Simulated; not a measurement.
# Rb4Au2Na2O8, r2SCAN: a self-consistent calculation at fixed positions

Program: an electronic-structure code (development build), plane waves with its own PAW datasets. The cell is a slab in vacuum. It was generated, and needn't be a real material.

## Input

Lengths are in Å, energies in eV and positions fractional. Keys for the starting density, mixing and convergence are left out.

```yaml
crystal:
  lattice:
    - [5.992196, 0.0, 0.0]
    - [0.061237, -6.015851, 0.0]
    - [0.0, 0.0, 16.746764]
  atoms:
    - { symbol: Rb, position: [0.269078, 0.253551, 0.436252] }
    - { symbol: Rb, position: [0.761246, 0.651895, 0.439042] }
    - { symbol: Rb, position: [0.253184, 0.841178, 0.090538] }
    - { symbol: Rb, position: [0.755083, 0.073619, 0.275493] }
    - { symbol: Au, position: [0.276546, 0.746118, 0.316118] }
    - { symbol: Au, position: [0.733152, 0.195161, 0.053862] }
    - { symbol: Na, position: [0.263363, 0.34323, 0.194052] }
    - { symbol: Na, position: [0.755928, 0.595467, 0.167651] }
    - { symbol: O, position: [0.266701, 0.738938, 0.426048] }
    - { symbol: O, position: [0.748096, 0.13871, 0.448834] }
    - { symbol: O, position: [0.254047, 0.987489, 0.269414] }
    - { symbol: O, position: [0.756739, 0.93458, 0.082523] }
    - { symbol: O, position: [0.020462, 0.58655, 0.27748] }
    - { symbol: O, position: [0.532381, 0.332158, 0.089818] }
    - { symbol: O, position: [0.984804, 0.347354, 0.088894] }
    - { symbol: O, position: [0.468357, 0.575312, 0.269187] }
kpoints:
  mp_grid: { grid: [3, 3, 1], shift: [0.0, 0.5, 0.0] }
magnetization:
  spin_polarized: false
scf:
  occupations: { method: fermi_dirac, width: 0.0363 }
  lower_state_search: "off"
hamiltonian:
  pseudopotentials: { kind: paw }
  xc: r2scan
basis:
  ecutwfc: 500
```

## Result

- Free energy: -46945.4550 eV per cell, -2934.0909 eV per atom (its zero depends on the PAW datasets)
- Energy extrapolated to zero smearing: -46945.4077 eV per cell
- Valence electrons: 140
- k-points at the start of the run: 5
- Spin: not polarised

Electrons near each atom are the smooth valence density's integral over a sphere (radii in Å: Rb 1.40, Au 1.40, Na 1.40, O 0.95). The spheres may overlap, only waves up to 11 Å⁻¹ are summed, and the values aren't ionic charges.

| Atom | Electrons |
|---|---|
| Rb 1 | 7.46 |
| Rb 2 | 7.46 |
| Rb 3 | 7.44 |
| Rb 4 | 7.46 |
| Au 5 | 19.66 |
| Au 6 | 19.98 |
| Na 7 | 8.38 |
| Na 8 | 8.33 |
| O 9 | 5.62 |
| O 10 | 5.40 |
| O 11 | 5.91 |
| O 12 | 5.92 |
| O 13 | 5.60 |
| O 14 | 6.10 |
| O 15 | 5.64 |
| O 16 | 5.80 |

Long-wave Fourier components of the smooth valence density, as its integral over the cell times exp(-iG·r), in electrons:

| h k l | d, Å | Re | Im |
|---|---|---|---|
| 0 0 1 | 16.747 | 9.01 | -90.8 |
| 0 0 2 | 8.373 | -2.36 | -6.70 |
| 0 1 0 | 6.016 | -1.91 | -0.04 |
| 1 0 0 | 5.992 | -5.29 | 0.51 |
| 0 1 1 | 5.662 | 13.1 | -16.4 |
| 0 1 -1 | 5.662 | -6.68 | -28.1 |
| 1 0 1 | 5.642 | -10.8 | 25.9 |
| 1 0 -1 | 5.642 | 11.4 | 19.0 |
| 0 0 3 | 5.582 | 7.00 | -29.6 |
| 0 1 2 | 4.886 | -13.1 | -21.2 |
| 0 1 -2 | 4.886 | 34.7 | -25.4 |
| 1 0 2 | 4.873 | 23.8 | 26.2 |
| 1 0 -2 | 4.873 | -23.2 | 28.4 |
| 1 1 0 | 4.267 | 23.1 | 6.87 |

This state isn't known to be the ground state.
